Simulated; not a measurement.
# RbO2Yb, a composed functional: a self-consistent calculation at fixed positions

Program: an electronic-structure code (development build), plane waves with its own PAW datasets. The cell matches entry 1528052 of the Crystallography Open Database, at 1.034 times its volume per atom.

## Input

Lengths are in Å, energies in eV and positions fractional. Keys for the starting density, mixing and convergence are left out.

```yaml
crystal:
  lattice:
    - [1.723854, 2.985795, 0.0]
    - [-1.723854, 2.985795, 0.0]
    - [0.0, -1.99053, 6.484248]
  atoms:
    - { symbol: Rb, position: [0.0, 0.0, 0.0] }
    - { symbol: O, position: [0.223, 0.223, 0.669] }
    - { symbol: O, position: [0.777, 0.777, 0.331] }
    - { symbol: Yb, position: [0.5, 0.5, 0.5], spin: 1.0 }
kpoints:
  mp_grid: { grid: [4, 4, 2], shift: [0, 0, 0] }
magnetization:
  spin_polarized: true
scf:
  occupations: { method: cold, width: 0.0348 }
hamiltonian:
  pseudopotentials: { kind: paw }
  xc:
    exchange: pbe
    correlation: pbe
    exx: [{ coeff: 0.395, omega: 0.883 }, { coeff: 0.133 }]
basis:
  ecutwfc: 420
```

## Result

The hybrid ran on the mesh above. Its free energy and density were then corrected to a 6×6×3 mesh, by adding the change that a PBE run showed between the two meshes.

- Free energy: -18202.3557 eV per cell, -4550.5889 eV per atom (its zero depends on the PAW datasets)
- Valence electrons: 45
- k-points at the start of the run: 14
- Spin: collinear
- Total spin moment of the cell: about 1.0 μB

Electrons near each atom are the smooth valence density's integral over a sphere (radii in Å: Rb 1.40, O 0.95, Yb 1.40). The spheres may overlap, only waves up to 11 Å⁻¹ are summed, and the values aren't ionic charges. The spin moments are the program's own, from other spheres that don't overlap.

| Atom | Electrons | Spin moment, μB |
|---|---|---|
| Rb 1 | 7.52 | 0.00 |
| O 2 | 5.73 | 0.01 |
| O 3 | 5.73 | 0.01 |
| Yb 4 | 22.06 | 0.99 |

Long-wave Fourier components of the smooth valence density, as the integral over the cell of the density times exp(-iG·r), in electrons:

| h k l | d, Å | Re | Im |
|---|---|---|---|
| 0 0 1 | 6.484 | -19.9 | 0.00 |
| 0 0 2 | 3.242 | 16.4 | 0.00 |
| 0 1 0 | 2.951 | -10.4 | 0.00 |
| 1 0 0 | 2.951 | -10.4 | 0.00 |
| 1 1 -1 | 2.951 | -10.4 | 0.00 |
| 0 1 -1 | 2.854 | 11.2 | 0.00 |
| 1 0 -1 | 2.854 | 11.2 | 0.00 |
| 1 1 0 | 2.854 | 11.2 | 0.00 |
| 0 1 1 | 2.545 | 24.2 | 0.00 |
| 1 0 1 | 2.545 | 24.2 | 0.00 |
| 1 1 -2 | 2.545 | 24.2 | 0.00 |
| 0 1 -2 | 2.369 | -5.39 | 0.00 |
| 1 0 -2 | 2.369 | -5.39 | 0.00 |
| 1 1 1 | 2.369 | -5.39 | 0.00 |

This state isn't known to be the ground state. The atoms' spin moments are those before the correction to the finer mesh.
